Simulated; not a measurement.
# Ag2Ga2S4, PBE: a self-consistent calculation at fixed positions

Program: an electronic-structure code (development build), plane waves with its own PAW datasets. The cell is strained, with displaced atoms. It was generated, and needn't be a real material.

## Input

Lengths are in Å, energies in eV and positions fractional. Keys for the starting density, mixing and convergence are left out.

```yaml
crystal:
  lattice:
    - [0.078023, 5.83534, -0.052608]
    - [5.723461, 0.078023, -0.153211]
    - [3.0376, 3.003675, -5.264637]
  atoms:
    - { symbol: Ag, position: [0.981284, 0.97527, 0.038948] }
    - { symbol: Ag, position: [0.767806, 0.256666, 0.493703] }
    - { symbol: Ga, position: [0.488358, 0.488814, 0.987686] }
    - { symbol: Ga, position: [0.260905, 0.743024, 0.501926] }
    - { symbol: S, position: [0.365151, 0.396827, 0.765207] }
    - { symbol: S, position: [0.569349, 0.108199, 0.266069] }
    - { symbol: S, position: [0.900255, 0.854634, 0.73337] }
    - { symbol: S, position: [0.141565, 0.619216, 0.265877] }
kpoints:
  mp_grid: { grid: [4, 4, 4], shift: [0.5, 0.0, 0.5] }
magnetization:
  spin_polarized: false
scf:
  occupations: { method: gaussian, width: 0.2109 }
  lower_state_search: "off"
hamiltonian:
  pseudopotentials: { kind: paw }
  xc: pbe
basis:
  ecutwfc: 420
```

## Result

- Free energy: -26358.8318 eV per cell, -3294.8540 eV per atom (its zero depends on the PAW datasets)
- Energy extrapolated to zero smearing: -26358.8318 eV per cell
- Valence electrons: 88
- k-points at the start of the run: 32
- Spin: not polarised

Electrons near each atom are the smooth valence density's integral over a sphere (radii in Å: Ag 1.40, Ga 1.40, S 1.32). The spheres may overlap, only waves up to 11 Å⁻¹ are summed, and the values aren't ionic charges.

| Atom | Electrons |
|---|---|
| Ag 1 | 18.11 |
| Ag 2 | 18.11 |
| Ga 3 | 12.13 |
| Ga 4 | 12.45 |
| S 5 | 5.48 |
| S 6 | 5.49 |
| S 7 | 5.38 |
| S 8 | 5.47 |

Long-wave Fourier components of the smooth valence density, as the integral over the cell of the density times exp(-iG·r), in electrons:

| h k l | d, Å | Re | Im |
|---|---|---|---|
| 0 0 1 | 5.156 | -1.47 | -3.62 |
| 0 1 1 | 5.115 | 4.36 | 0.42 |
| 1 0 1 | 5.114 | 3.48 | -7.43 |
| 1 0 0 | 5.040 | 5.61 | 3.86 |
| 0 1 0 | 4.891 | 3.21 | -2.29 |
| 1 1 1 | 4.137 | -0.41 | 5.89 |
| 1 -1 0 | 4.030 | 0.01 | 0.93 |
| 1 1 2 | 3.309 | 44.8 | -13.5 |
| 1 -1 -1 | 3.215 | 45.3 | -11.6 |
| 1 1 0 | 3.150 | 43.1 | 13.7 |
| 1 -1 1 | 3.136 | 44.4 | 6.70 |
| 0 1 2 | 3.017 | 4.64 | -11.2 |
| 1 0 2 | 2.984 | 3.87 | -2.50 |
| 1 0 -1 | 2.939 | 1.58 | -0.33 |

This state isn't known to be the ground state.
